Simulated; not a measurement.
# K2PtCl6, r2SCAN: a self-consistent calculation at fixed positions

Program: an electronic-structure code (development build), plane waves with its own PAW datasets. The cell matches entry 2105524 of the Crystallography Open Database, at 1.030 times its volume per atom.

## Input

Lengths are in Å, energies in eV and positions fractional. Keys for the starting density, mixing and convergence are left out.

```yaml
crystal:
  lattice:
    - [0.0, 4.918897, 4.918897]
    - [4.918897, 0.0, 4.918897]
    - [4.918897, 4.918897, 0.0]
  atoms:
    - { symbol: K, position: [0.25, 0.25, 0.25] }
    - { symbol: K, position: [0.75, 0.75, 0.75] }
    - { symbol: Pt, position: [0.0, 0.0, 0.0] }
    - { symbol: Cl, position: [0.76257, 0.23743, 0.23743] }
    - { symbol: Cl, position: [0.23743, 0.76257, 0.23743] }
    - { symbol: Cl, position: [0.23743, 0.76257, 0.76257] }
    - { symbol: Cl, position: [0.76257, 0.23743, 0.76257] }
    - { symbol: Cl, position: [0.23743, 0.23743, 0.76257] }
    - { symbol: Cl, position: [0.76257, 0.76257, 0.23743] }
kpoints:
  mp_grid: { grid: [3, 3, 3], shift: [0.0, 0.0, 0.0] }
magnetization:
  spin_polarized: false
scf:
  occupations: { method: gaussian, width: 0.024 }
  lower_state_search: "off"
hamiltonian:
  pseudopotentials: { kind: paw }
  xc: r2scan
basis:
  ecutwfc: 500
```

## Result

- Free energy: -22135.9909 eV per cell, -2459.5545 eV per atom (its zero depends on the PAW datasets)
- Energy extrapolated to zero smearing: -22135.9909 eV per cell
- Valence electrons: 78
- k-points at the start of the run: 4
- Spin: not polarised

Electrons near each atom are the smooth valence density's integral over a sphere (radii in Å: K 1.40, Pt 1.40, Cl 1.28). The spheres may overlap, only waves up to 11 Å⁻¹ are summed, and the values aren't ionic charges.

| Atom | Electrons |
|---|---|
| K 1 | 7.79 |
| K 2 | 7.79 |
| Pt 3 | 17.13 |
| Cl 4 | 6.24 |
| Cl 5 | 6.24 |
| Cl 6 | 6.24 |
| Cl 7 | 6.24 |
| Cl 8 | 6.24 |
| Cl 9 | 6.24 |

Long-wave Fourier components of the smooth valence density, as its integral over the cell times exp(-iG·r), in electrons:

| h k l | d, Å | Re | Im |
|---|---|---|---|
| 0 0 1 | 5.680 | 18.0 | 0.00 |
| 0 1 0 | 5.680 | 18.0 | 0.00 |
| 1 0 0 | 5.680 | 18.0 | 0.00 |
| 1 1 1 | 5.680 | 18.0 | 0.00 |
| 0 1 1 | 4.919 | 11.7 | 0.00 |
| 1 0 1 | 4.919 | 11.7 | 0.00 |
| 1 1 0 | 4.919 | 11.7 | 0.00 |
| 0 1 -1 | 3.478 | 15.0 | 0.00 |
| 1 0 -1 | 3.478 | 15.0 | 0.00 |
| 1 1 2 | 3.478 | 15.0 | 0.00 |
| 1 2 1 | 3.478 | 15.0 | 0.00 |
| 1 -1 0 | 3.478 | 15.0 | 0.00 |
| 2 1 1 | 3.478 | 15.0 | 0.00 |
| 1 1 -1 | 2.966 | 10.1 | 0.00 |

This state isn't known to be the ground state.
